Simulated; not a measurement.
# Ge2Se6, a composed functional: a self-consistent calculation at fixed positions

Program: an electronic-structure code (development build), plane waves with its own PAW datasets. The cell is a known structure type with other elements put in, then strained and with its atoms displaced. It was generated, and needn't be a real material.

## Input

Lengths are in Å, energies in eV and positions fractional. Keys for the starting density, mixing and convergence are left out.

```yaml
crystal:
  lattice:
    - [2.705011, 4.139507, -0.103638]
    - [2.995219, -4.332072, 0.111639]
    - [-0.011735, 0.209506, -8.360865]
  atoms:
    - { symbol: Ge, position: [0.22584, 0.779614, 0.744321] }
    - { symbol: Ge, position: [0.793419, 0.216983, 0.251985] }
    - { symbol: Se, position: [0.609058, 0.721399, 0.754866] }
    - { symbol: Se, position: [0.679333, 0.582769, 0.266912] }
    - { symbol: Se, position: [0.049102, 0.439995, 0.918052] }
    - { symbol: Se, position: [0.052374, 0.457499, 0.561997] }
    - { symbol: Se, position: [0.442369, 0.017181, 0.068103] }
    - { symbol: Se, position: [0.458331, 0.056662, 0.424909] }
kpoints:
  mp_grid: { grid: [4, 4, 2], shift: [0.0, 0.5, 0.5] }
magnetization:
  spin_polarized: false
scf:
  occupations: { method: cold, width: 0.0227 }
  lower_state_search: "off"
hamiltonian:
  pseudopotentials: { kind: paw }
  xc: { exchange: r2scan, correlation: pbe }
basis:
  ecutwfc: 500
```

## Result

- Free energy: -41462.6192 eV per cell, -5182.8274 eV per atom (its zero depends on the PAW datasets)
- Energy extrapolated to zero smearing: -41462.6191 eV per cell
- Valence electrons: 124
- k-points at the start of the run: 16
- Spin: not polarised

Electrons near each atom are the smooth valence density's integral over a sphere (radii in Å: Ge 1.40, Se 1.40). The spheres may overlap, only waves up to 11 Å⁻¹ are summed, and the values aren't ionic charges.

| Atom | Electrons |
|---|---|
| Ge 1 | 13.73 |
| Ge 2 | 13.54 |
| Se 3 | 15.17 |
| Se 4 | 14.97 |
| Se 5 | 14.93 |
| Se 6 | 15.02 |
| Se 7 | 14.89 |
| Se 8 | 15.10 |

Long-wave Fourier components of the smooth valence density, as its integral over the cell times exp(-iG·r), in electrons:

| h k l | d, Å | Re | Im |
|---|---|---|---|
| 0 0 1 | 8.353 | -2.29 | 0.10 |
| 0 1 0 | 4.875 | -9.13 | 5.36 |
| 1 0 0 | 4.578 | -11.1 | 3.63 |
| 0 1 -1 | 4.265 | 30.4 | 14.1 |
| 1 -1 0 | 4.224 | -42.7 | 4.56 |
| 0 0 2 | 4.176 | -16.0 | 5.64 |
| 0 1 1 | 4.158 | -24.2 | -11.6 |
| 1 0 1 | 4.061 | 24.7 | 13.8 |
| 1 0 -1 | 3.970 | -25.1 | -16.6 |
| 1 -1 1 | 3.849 | -18.8 | 2.00 |
| 1 -1 -1 | 3.696 | 18.1 | 3.44 |
| 0 1 -2 | 3.219 | 5.32 | -20.5 |
| 1 0 2 | 3.128 | 5.16 | -25.8 |
| 0 1 2 | 3.127 | 10.7 | -27.0 |

This state isn't known to be the ground state.
